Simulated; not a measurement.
# In2P2Na4, PBEsol: a self-consistent calculation at fixed positions

Program: an electronic-structure code (development build), plane waves with its own PAW datasets. The cell is a known structure type with other elements put in, at an estimated volume. It was generated, and needn't be a real material.

## Input

Lengths are in Å, energies in eV and positions fractional. Keys for the starting density, mixing and convergence are left out.

```yaml
crystal:
  lattice:
    - [4.609479, 3.710976, 0.0]
    - [4.609479, -3.710976, 0.0]
    - [0.0, 0.0, -5.63558]
  atoms:
    - { symbol: In, position: [0.5, 0.5, 0.0] }
    - { symbol: In, position: [0.5, 0.5, 0.5] }
    - { symbol: P, position: [0.2405, 0.7595, 0.75] }
    - { symbol: P, position: [0.7595, 0.2405, 0.25] }
    - { symbol: Na, position: [0.6861, 0.9685, 0.75] }
    - { symbol: Na, position: [0.3139, 0.0315, 0.25] }
    - { symbol: Na, position: [0.9685, 0.6861, 0.25] }
    - { symbol: Na, position: [0.0315, 0.3139, 0.75] }
kpoints:
  mp_grid: { grid: [3, 3, 3], shift: [0.0, 0.0, 0.5] }
magnetization:
  spin_polarized: false
scf:
  occupations: { method: fermi_dirac }
  lower_state_search: "off"
hamiltonian:
  pseudopotentials: { kind: paw }
  xc: pbesol
basis:
  ecutwfc: 420
```

## Result

- Free energy: -18434.1565 eV per cell, -2304.2696 eV per atom (its zero depends on the PAW datasets)
- Energy extrapolated to zero smearing: -18434.1014 eV per cell
- Valence electrons: 72
- k-points at the start of the run: 8
- Spin: not polarised

Electrons near each atom are the smooth valence density's integral over a sphere (radii in Å: In 1.40, P 1.39, Na 1.40). The spheres may overlap, only waves up to 11 Å⁻¹ are summed, and the values aren't ionic charges.

| Atom | Electrons |
|---|---|
| In 1 | 11.76 |
| In 2 | 11.76 |
| P 3 | 4.51 |
| P 4 | 4.51 |
| Na 5 | 8.25 |
| Na 6 | 8.25 |
| Na 7 | 8.25 |
| Na 8 | 8.25 |

Long-wave Fourier components of the smooth valence density, as its integral over the cell times exp(-iG·r), in electrons:

| h k l | d, Å | Re | Im |
|---|---|---|---|
| 0 1 0 | 5.781 | -12.0 | 0.00 |
| 1 0 0 | 5.781 | -12.0 | 0.00 |
| 1 1 0 | 4.609 | 9.51 | 0.00 |
| 0 1 1 | 4.035 | 4.86 | 0.00 |
| 0 1 -1 | 4.035 | -4.86 | 0.00 |
| 1 0 1 | 4.035 | -4.86 | 0.00 |
| 1 0 -1 | 4.035 | 4.86 | 0.00 |
| 1 -1 0 | 3.711 | 6.72 | 0.00 |
| 1 -1 1 | 3.099 | -25.7 | 0.00 |
| 1 -1 -1 | 3.099 | 25.7 | 0.00 |
| 0 2 0 | 2.891 | 14.3 | 0.00 |
| 2 0 0 | 2.891 | 14.3 | 0.00 |
| 1 2 0 | 2.839 | -30.5 | 0.00 |
| 2 1 0 | 2.839 | -30.5 | 0.00 |

This state isn't known to be the ground state.
